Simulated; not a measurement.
# CoFe, HSE06: a self-consistent calculation at fixed positions

Program: an electronic-structure code (development build), plane waves with its own PAW datasets. The cell matches entry 9004229 of the Crystallography Open Database, at 1.022 times its volume per atom.

## Input

Lengths are in Å, energies in eV and positions fractional. Keys for the starting density, mixing and convergence are left out.

```yaml
crystal:
  lattice:
    - [2.877838, 0.0, 0.0]
    - [0.0, 2.877838, 0.0]
    - [0.0, 0.0, 2.877838]
  atoms:
    - { symbol: Co, position: [0.0, 0.0, 0.0], spin: 3.0 }
    - { symbol: Fe, position: [0.5, 0.5, 0.5], spin: 4.0 }
kpoints:
  mp_grid: { grid: [4, 4, 4], shift: [0, 0, 0] }
magnetization:
  spin_polarized: true
scf:
  occupations: { method: fermi_dirac }
hamiltonian:
  pseudopotentials: { kind: paw }
  xc: hse06
basis:
  ecutwfc: 420
```

## Result

The hybrid ran on the mesh above. Its free energy and density were then corrected to a 6×6×6 mesh, by adding the change that a PBE run showed between the two meshes.

- Free energy: -9604.0468 eV per cell, -4802.0234 eV per atom (its zero depends on the PAW datasets)
- Valence electrons: 33
- k-points at the start of the run: 10
- Spin: collinear
- Total spin moment of the cell: about 4.5 μB

Electrons near each atom are the smooth valence density's integral over a sphere (radii in Å: Co 1.39, Fe 1.40). The spheres may overlap, only waves up to 11 Å⁻¹ are summed, and the values aren't ionic charges. The spin moments are the program's own, from other spheres that don't overlap.

| Atom | Electrons | Spin moment, μB |
|---|---|---|
| Co 1 | 16.81 | 1.95 |
| Fe 2 | 15.66 | 3.35 |

Long-wave Fourier components of the smooth valence density, as its integral over the cell times exp(-iG·r), in electrons:

| h k l | d, Å | Re | Im |
|---|---|---|---|
| 0 0 1 | 2.878 | 1.25 | 0.00 |
| 0 1 0 | 2.878 | 1.25 | 0.00 |
| 1 0 0 | 2.878 | 1.25 | 0.00 |
| 0 1 1 | 2.035 | 18.1 | 0.00 |
| 0 1 -1 | 2.035 | 18.1 | 0.00 |
| 1 0 1 | 2.035 | 18.1 | 0.00 |
| 1 0 -1 | 2.035 | 18.1 | 0.00 |
| 1 1 0 | 2.035 | 18.1 | 0.00 |
| 1 -1 0 | 2.035 | 18.1 | 0.00 |
| 1 1 1 | 1.661 | 1.18 | 0.00 |
| 1 1 -1 | 1.661 | 1.18 | 0.00 |
| 1 -1 1 | 1.661 | 1.18 | 0.00 |
| 1 -1 -1 | 1.661 | 1.18 | 0.00 |
| 0 0 2 | 1.439 | 12.2 | 0.00 |

This state isn't known to be the ground state.
